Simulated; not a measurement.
# ReO6Sr2Zn, PBE: a self-consistent calculation at fixed positions

Program: an electronic-structure code (development build), plane waves with its own PAW datasets. The cell is strained, with displaced atoms. It was generated, and needn't be a real material.

## Input

Lengths are in Å, energies in eV and positions fractional. Keys for the starting density, mixing and convergence are left out.

```yaml
crystal:
  lattice:
    - [-0.13573, 5.792161, -0.062203]
    - [5.730458, -0.13573, 0.0154]
    - [2.786314, 2.872847, -4.023785]
  atoms:
    - { symbol: Re, position: [0.542851, 0.515744, 0.957366] }
    - { symbol: O, position: [0.251438, 0.278979, 0.465092] }
    - { symbol: O, position: [0.759084, 0.758394, 0.468799] }
    - { symbol: O, position: [0.214403, 0.265101, 0.025684] }
    - { symbol: O, position: [0.272182, 0.775417, 0.017891] }
    - { symbol: O, position: [0.772157, 0.704959, 0.029162] }
    - { symbol: O, position: [0.734713, 0.252405, 0.9851] }
    - { symbol: Sr, position: [0.78404, 0.281688, 0.455125] }
    - { symbol: Sr, position: [0.26161, 0.789312, 0.477516] }
    - { symbol: Zn, position: [0.005962, 0.003497, 0.970106] }
kpoints:
  mp_grid: { grid: [4, 4, 5], shift: [0.5, 0.5, 0.0] }
magnetization:
  spin_polarized: false
scf:
  occupations: { method: fermi_dirac }
  lower_state_search: "off"
hamiltonian:
  pseudopotentials: { kind: paw }
  xc: pbe
basis:
  ecutwfc: 420
```

## Result

- Free energy: -24685.2393 eV per cell, -2468.5239 eV per atom (its zero depends on the PAW datasets)
- Energy extrapolated to zero smearing: -24685.1405 eV per cell
- Valence electrons: 83
- k-points at the start of the run: 40
- Spin: not polarised

Electrons near each atom are the smooth valence density's integral over a sphere (radii in Å: Re 1.40, O 0.95, Sr 1.40, Zn 1.40). The spheres may overlap, only waves up to 11 Å⁻¹ are summed, and the values aren't ionic charges.

| Atom | Electrons |
|---|---|
| Re 1 | 13.95 |
| O 2 | 5.66 |
| O 3 | 5.67 |
| O 4 | 5.63 |
| O 5 | 5.60 |
| O 6 | 5.71 |
| O 7 | 5.69 |
| Sr 8 | 8.03 |
| Sr 9 | 8.00 |
| Zn 10 | 11.84 |

Long-wave Fourier components of the smooth valence density, as its integral over the cell times exp(-iG·r), in electrons:

| h k l | d, Å | Re | Im |
|---|---|---|---|
| 1 0 1 | 4.737 | -1.99 | 1.17 |
| 0 1 0 | 4.666 | -2.68 | 0.60 |
| 0 1 1 | 4.646 | -1.80 | -0.04 |
| 1 0 0 | 4.641 | 1.21 | 2.34 |
| 1 -1 0 | 4.169 | 17.1 | -3.24 |
| 0 0 1 | 4.000 | 17.6 | -2.13 |
| 1 1 1 | 3.978 | 17.2 | 1.87 |
| 1 -1 1 | 2.914 | 15.2 | -0.10 |
| 2 0 1 | 2.893 | 16.6 | 0.61 |
| 0 2 1 | 2.863 | 16.3 | 0.90 |
| 1 -1 -1 | 2.859 | 14.2 | -4.66 |
| 1 1 2 | 2.837 | 14.8 | 2.80 |
| 1 1 0 | 2.804 | 14.3 | -7.05 |
| 2 -1 1 | 2.517 | 7.08 | 1.39 |

This state isn't known to be the ground state.
